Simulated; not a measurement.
# KHoS2, r2SCAN: a self-consistent calculation at fixed positions

Program: an electronic-structure code (development build), plane waves with its own PAW datasets. The cell is a known structure type with other elements put in, at an estimated volume. It was generated, and needn't be a real material.

## Input

Lengths are in Å, energies in eV and positions fractional. Keys for the starting density, mixing and convergence are left out.

```yaml
crystal:
  lattice:
    - [4.068195, 0.0, 0.0]
    - [-2.034098, 3.523166, 0.0]
    - [-2.034098, 1.174389, 7.323615]
  atoms:
    - { symbol: K, position: [0.0, 0.0, 0.0] }
    - { symbol: Ho, position: [0.5, 0.5, 0.5] }
    - { symbol: S, position: [0.23463, 0.76537, 0.70389] }
    - { symbol: S, position: [0.76537, 0.23463, 0.29611] }
kpoints:
  mp_grid: { grid: [5, 5, 3], shift: [0.0, 0.0, 0.5] }
magnetization:
  spin_polarized: false
scf:
  occupations: { method: methfessel_paxton, width: 0.0673 }
hamiltonian:
  pseudopotentials: { kind: paw }
  xc: r2scan
basis:
  ecutwfc: 500
```

## Result

- Free energy: -14689.8615 eV per cell, -3672.4654 eV per atom (its zero depends on the PAW datasets)
- Energy extrapolated to zero smearing: -14689.8568 eV per cell
- Valence electrons: 42
- k-points at the start of the run: 38 (the crystal's symmetry wasn't imposed)
- Spin: not polarised

Electrons near each atom are the smooth valence density's integral over a sphere (radii in Å: K 1.40, Ho 1.40, S 1.32). The spheres may overlap, only waves up to 11 Å⁻¹ are summed, and the values aren't ionic charges.

| Atom | Electrons |
|---|---|
| K 1 | 7.86 |
| Ho 2 | 18.78 |
| S 3 | 5.37 |
| S 4 | 5.37 |

Long-wave Fourier components of the smooth valence density, as its integral over the cell times exp(-iG·r), in electrons:

| h k l | d, Å | Re | Im |
|---|---|---|---|
| 0 0 1 | 7.324 | -14.2 | 0.00 |
| 0 0 2 | 3.662 | 15.0 | 0.00 |
| 0 1 0 | 3.479 | -8.36 | 0.00 |
| 1 -1 -1 | 3.479 | -8.36 | 0.00 |
| 1 0 0 | 3.479 | -8.35 | 0.00 |
| 0 1 1 | 3.355 | 13.7 | 0.00 |
| 1 -1 0 | 3.355 | 13.7 | 0.00 |
| 1 0 -1 | 3.355 | 13.7 | 0.00 |
| 0 1 -1 | 2.966 | 23.3 | 0.00 |
| 1 -1 -2 | 2.966 | 23.3 | 0.00 |
| 1 0 1 | 2.966 | 23.3 | 0.00 |
| 0 1 2 | 2.749 | -5.93 | 0.00 |
| 1 -1 1 | 2.749 | -5.93 | 0.00 |
| 1 0 -2 | 2.749 | -5.93 | 0.00 |

This state isn't known to be the ground state.
